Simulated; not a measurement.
# Na2Br2, a composed functional: a self-consistent calculation at fixed positions

Program: an electronic-structure code (development build), plane waves with its own PAW datasets. The cell is disordered. It was generated, and needn't be a real material.

## Input

Lengths are in Å, energies in eV and positions fractional. Keys for the starting density, mixing and convergence are left out.

```yaml
crystal:
  lattice:
    - [4.66789, 1.019081, 0.430345]
    - [-0.400767, 4.696202, -0.509807]
    - [-0.0482, -0.10085, 4.900197]
  atoms:
    - { symbol: Na, position: [0.965743, 0.387739, 0.702943] }
    - { symbol: Na, position: [0.497936, 0.960972, 0.870793] }
    - { symbol: Br, position: [0.485998, 0.452813, 0.340801] }
    - { symbol: Br, position: [0.02013, 0.846695, 0.263255] }
kpoints:
  mp_grid: { grid: [4, 4, 4], shift: [0.5, 0.5, 0.0] }
magnetization:
  spin_polarized: false
scf:
  occupations: { method: fermi_dirac }
  lower_state_search: "off"
hamiltonian:
  pseudopotentials: { kind: paw }
  xc: { exchange: rpw86, correlation: none }
basis:
  ecutwfc: 420
```

## Result

- Free energy: -8515.1158 eV per cell, -2128.7789 eV per atom (its zero depends on the PAW datasets)
- Energy extrapolated to zero smearing: -8515.1073 eV per cell
- Valence electrons: 32
- k-points at the start of the run: 32
- Spin: not polarised

Electrons near each atom are the smooth valence density's integral over a sphere (radii in Å: Na 1.40, Br 1.40). The spheres may overlap, only waves up to 11 Å⁻¹ are summed, and the values aren't ionic charges.

| Atom | Electrons |
|---|---|
| Na 1 | 8.18 |
| Na 2 | 8.16 |
| Br 3 | 6.09 |
| Br 4 | 6.08 |

Long-wave Fourier components of the smooth valence density, as the integral over the cell of the density times exp(-iG·r), in electrons:

| h k l | d, Å | Re | Im |
|---|---|---|---|
| 0 0 1 | 4.841 | -0.21 | 3.34 |
| 1 0 0 | 4.743 | -0.19 | 0.50 |
| 0 1 0 | 4.663 | -0.29 | -0.50 |
| 0 1 -1 | 3.616 | 2.88 | 2.30 |
| 1 1 0 | 3.564 | -5.01 | -3.16 |
| 1 0 1 | 3.556 | -7.17 | 0.58 |
| 1 0 -1 | 3.242 | -3.15 | -1.23 |
| 0 1 1 | 3.149 | 12.3 | 3.25 |
| 1 -1 0 | 3.129 | -8.02 | 1.29 |
| 1 1 -1 | 2.920 | -13.8 | 12.0 |
| 1 -1 1 | 2.833 | -10.9 | -12.8 |
| 1 1 1 | 2.822 | 4.20 | -12.2 |
| 1 -1 -1 | 2.462 | 2.10 | 12.1 |
| 0 0 2 | 2.421 | -7.52 | 4.36 |

This state isn't known to be the ground state.
